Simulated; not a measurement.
# Cs2PtCl6, HSE06: a self-consistent calculation at fixed positions

Program: an electronic-structure code (development build), plane waves with its own PAW datasets. The cell matches entry 1010402 of the Crystallography Open Database, at 1.044 times its volume per atom.

## Input

Lengths are in Å, energies in eV and positions fractional. Keys for the starting density, mixing and convergence are left out.

```yaml
crystal:
  lattice:
    - [0.0, 5.165475, 5.165475]
    - [5.165475, 0.0, 5.165475]
    - [5.165475, 5.165475, 0.0]
  atoms:
    - { symbol: Cs, position: [0.25, 0.25, 0.25] }
    - { symbol: Cs, position: [0.75, 0.75, 0.75] }
    - { symbol: Pt, position: [0.0, 0.0, 0.0] }
    - { symbol: Cl, position: [0.76, 0.24, 0.24] }
    - { symbol: Cl, position: [0.24, 0.76, 0.24] }
    - { symbol: Cl, position: [0.24, 0.76, 0.76] }
    - { symbol: Cl, position: [0.76, 0.24, 0.76] }
    - { symbol: Cl, position: [0.24, 0.24, 0.76] }
    - { symbol: Cl, position: [0.76, 0.76, 0.24] }
kpoints:
  mp_grid: { grid: [2, 2, 2], shift: [0, 0, 0] }
magnetization:
  spin_polarized: false
scf:
  occupations: { method: fermi_dirac }
hamiltonian:
  pseudopotentials: { kind: paw }
  xc: hse06
basis:
  ecutwfc: 420
```

## Result

The hybrid ran on the mesh above. Its free energy and density were then corrected to a 3×3×3 mesh, by adding the change that a PBE run showed between the two meshes.

- Free energy: -30368.5774 eV per cell, -3374.2864 eV per atom (its zero depends on the PAW datasets)
- Valence electrons: 78
- k-points at the start of the run: 3
- Spin: not polarised

Electrons near each atom are the smooth valence density's integral over a sphere (radii in Å: Cs 1.40, Pt 1.40, Cl 1.28). The spheres may overlap, only waves up to 11 Å⁻¹ are summed, and the values aren't ionic charges.

| Atom | Electrons |
|---|---|
| Cs 1 | 6.69 |
| Cs 2 | 6.69 |
| Pt 3 | 16.65 |
| Cl 4 | 6.16 |
| Cl 5 | 6.16 |
| Cl 6 | 6.16 |
| Cl 7 | 6.16 |
| Cl 8 | 6.16 |
| Cl 9 | 6.16 |

Long-wave Fourier components of the smooth valence density, as its integral over the cell times exp(-iG·r), in electrons:

| h k l | d, Å | Re | Im |
|---|---|---|---|
| 0 1 0 | 5.965 | 17.7 | 0.00 |
| 1 0 0 | 5.965 | 17.7 | 0.00 |
| 1 1 1 | 5.965 | 17.7 | 0.00 |
| 0 0 1 | 5.965 | 17.7 | 0.00 |
| 0 1 1 | 5.165 | 14.0 | 0.00 |
| 1 0 1 | 5.165 | 14.0 | 0.00 |
| 1 1 0 | 5.165 | 14.0 | 0.00 |
| 1 2 1 | 3.652 | 11.9 | 0.00 |
| 1 -1 0 | 3.652 | 11.9 | 0.00 |
| 2 1 1 | 3.652 | 11.9 | 0.00 |
| 0 1 -1 | 3.652 | 11.9 | 0.00 |
| 1 0 -1 | 3.652 | 11.9 | 0.00 |
| 1 1 2 | 3.652 | 11.9 | 0.00 |
| 0 2 1 | 3.115 | 10.6 | 0.00 |

This state isn't known to be the ground state.
